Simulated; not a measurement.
# NiSnF6, r2SCAN: a self-consistent calculation at fixed positions

Program: an electronic-structure code (development build), plane waves with its own PAW datasets. The cell matches entry 1537436 of the Crystallography Open Database, at 0.988 times its volume per atom.

## Input

Lengths are in Å, energies in eV and positions fractional. Keys for the starting density, mixing and convergence are left out.

```yaml
crystal:
  lattice:
    - [2.56603535, 1.48149692, 4.56992368]
    - [-2.56603535, 1.48149692, 4.56992368]
    - [0.0, -2.96300381, 4.56992368]
  atoms:
    - { symbol: Ni, position: [0.5, 0.5, 0.5], spin: -0.58 }
    - { symbol: Sn, position: [0.0, 0.0, 0.0] }
    - { symbol: F, position: [0.421, 0.809, 0.019] }
    - { symbol: F, position: [0.019, 0.421, 0.809] }
    - { symbol: F, position: [0.809, 0.019, 0.421] }
    - { symbol: F, position: [0.579, 0.191, 0.981] }
    - { symbol: F, position: [0.981, 0.579, 0.191] }
    - { symbol: F, position: [0.191, 0.981, 0.579] }
kpoints:
  mp_grid: { grid: [4, 4, 4], shift: [0.0, 0.0, 0.0] }
magnetization:
  spin_polarized: true
scf:
  occupations: { method: fermi_dirac }
hamiltonian:
  pseudopotentials: { kind: paw }
  xc: r2scan
basis:
  ecutwfc: 500
```

## Result

- Free energy: -16743.1291 eV per cell, -2092.8911 eV per atom (its zero depends on the PAW datasets)
- Valence electrons: 74
- Spin: collinear
- Total spin moment of the cell: about -2.0 μB

Electrons near each atom are the smooth valence density's integral over a sphere (radii in Å: Ni 1.38, Sn 1.40, F 0.96). The spheres may overlap, only waves up to 11 Å⁻¹ are summed, and the values aren't ionic charges. The spin moments are the program's own, from other spheres that don't overlap.

| Atom | Electrons | Spin moment, μB |
|---|---|---|
| Ni 1 | 16.40 | -1.80 |
| Sn 2 | 13.00 | 0.00 |
| F 3 | 6.74 | -0.03 |
| F 4 | 6.74 | -0.03 |
| F 5 | 6.74 | -0.03 |
| F 6 | 6.74 | -0.03 |
| F 7 | 6.74 | -0.03 |
| F 8 | 6.74 | -0.03 |

Long-wave Fourier components of the smooth valence density, as its integral over the cell times exp(-iG·r), in electrons:

| h k l | d, Å | Re | Im |
|---|---|---|---|
| 1 1 1 | 4.570 | -4.71 | 0.00 |
| 0 1 0 | 4.228 | 0.95 | 0.00 |
| 0 0 1 | 4.228 | 0.95 | 0.00 |
| 1 0 0 | 4.228 | 0.95 | 0.00 |
| 1 1 0 | 3.729 | 19.6 | 0.00 |
| 0 1 1 | 3.729 | 19.6 | 0.00 |
| 1 0 1 | 3.729 | 19.6 | 0.00 |
| 1 2 1 | 2.714 | 23.6 | 0.00 |
| 1 1 2 | 2.714 | 23.6 | 0.00 |
| 2 1 1 | 2.714 | 23.6 | 0.00 |
| 0 1 -1 | 2.566 | 6.13 | 0.00 |
| 1 0 -1 | 2.566 | 6.13 | 0.00 |
| 1 -1 0 | 2.566 | 6.13 | 0.00 |
| 2 2 1 | 2.334 | -9.81 | 0.00 |

This state isn't known to be the ground state.
